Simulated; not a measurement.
# CaPb3Lu2Si2O7, BLYP: a self-consistent calculation at fixed positions

Program: an electronic-structure code (development build), plane waves with its own PAW datasets. The cell is a stack of two films. It was generated, and needn't be a real material.

## Input

Lengths are in Å, energies in eV and positions fractional. Keys for the starting density, mixing and convergence are left out.

```yaml
crystal:
  lattice:
    - [5.323578, -0.065433, 0.067885]
    - [0.362792, -4.810159, -0.060776]
    - [0.137688, 0.143294, 10.839931]
  atoms:
    - { symbol: Ca, position: [0.312887, 0.480243, 0.104451] }
    - { symbol: Pb, position: [0.304747, 0.01543, 0.322535] }
    - { symbol: Pb, position: [0.812102, 0.98483, 0.112556] }
    - { symbol: Pb, position: [0.82587, 0.49143, 0.332435] }
    - { symbol: Lu, position: [0.760662, 0.757585, 0.576778] }
    - { symbol: Lu, position: [0.994707, 0.857809, 0.884348] }
    - { symbol: Si, position: [0.549103, 0.439889, 0.839883] }
    - { symbol: Si, position: [0.189667, 0.159169, 0.625224] }
    - { symbol: O, position: [0.34923, 0.310452, 0.740099] }
    - { symbol: O, position: [0.648804, 0.13605, 0.936841] }
    - { symbol: O, position: [0.100463, 0.436068, 0.531807] }
    - { symbol: O, position: [0.765485, 0.588833, 0.797452] }
    - { symbol: O, position: [0.391608, 0.953645, 0.528144] }
    - { symbol: O, position: [0.002882, 0.005223, 0.684075] }
    - { symbol: O, position: [0.332718, 0.667413, 0.942682] }
kpoints:
  mp_grid: { grid: [4, 4, 2], shift: [0.5, 0.5, 0.5] }
magnetization:
  spin_polarized: false
scf:
  occupations: { method: gaussian, width: 0.0349 }
  lower_state_search: "off"
hamiltonian:
  pseudopotentials: { kind: paw }
  xc: blyp
basis:
  ecutwfc: 420
```

## Result

- Free energy: -72413.0212 eV per cell, -4827.5347 eV per atom (its zero depends on the PAW datasets)
- Energy extrapolated to zero smearing: -72413.0200 eV per cell
- Valence electrons: 152
- k-points at the start of the run: 16
- Spin: not polarised

Electrons near each atom are the smooth valence density's integral over a sphere (radii in Å: Ca 1.40, Pb 1.40, Lu 1.40, Si 1.40, O 0.95). The spheres may overlap, only waves up to 11 Å⁻¹ are summed, and the values aren't ionic charges.

| Atom | Electrons |
|---|---|
| Ca 1 | 8.68 |
| Pb 2 | 12.00 |
| Pb 3 | 12.23 |
| Pb 4 | 12.07 |
| Lu 5 | 22.90 |
| Lu 6 | 23.22 |
| Si 7 | 6.27 |
| Si 8 | 7.17 |
| O 9 | 5.89 |
| O 10 | 5.72 |
| O 11 | 5.72 |
| O 12 | 5.99 |
| O 13 | 5.79 |
| O 14 | 6.04 |
| O 15 | 5.82 |

Long-wave Fourier components of the smooth valence density, as its integral over the cell times exp(-iG·r), in electrons:

| h k l | d, Å | Re | Im |
|---|---|---|---|
| 0 0 1 | 10.834 | -0.45 | 18.2 |
| 0 0 2 | 5.417 | 9.64 | 5.08 |
| 1 0 0 | 5.302 | 21.2 | 16.9 |
| 1 0 1 | 4.815 | -2.11 | 5.38 |
| 0 1 0 | 4.804 | 16.2 | 30.8 |
| 1 0 -1 | 4.711 | 12.4 | -18.0 |
| 0 1 -1 | 4.436 | 24.0 | -6.81 |
| 0 1 1 | 4.348 | -10.0 | 2.49 |
| 1 0 2 | 3.842 | 8.13 | 14.4 |
| 1 0 -2 | 3.738 | -11.2 | -3.64 |
| 1 1 0 | 3.727 | -12.4 | 16.9 |
| 0 1 -2 | 3.644 | 5.27 | 15.5 |
| 0 0 3 | 3.611 | -5.59 | 28.6 |
| 0 1 2 | 3.547 | 2.53 | 16.9 |

This state isn't known to be the ground state.
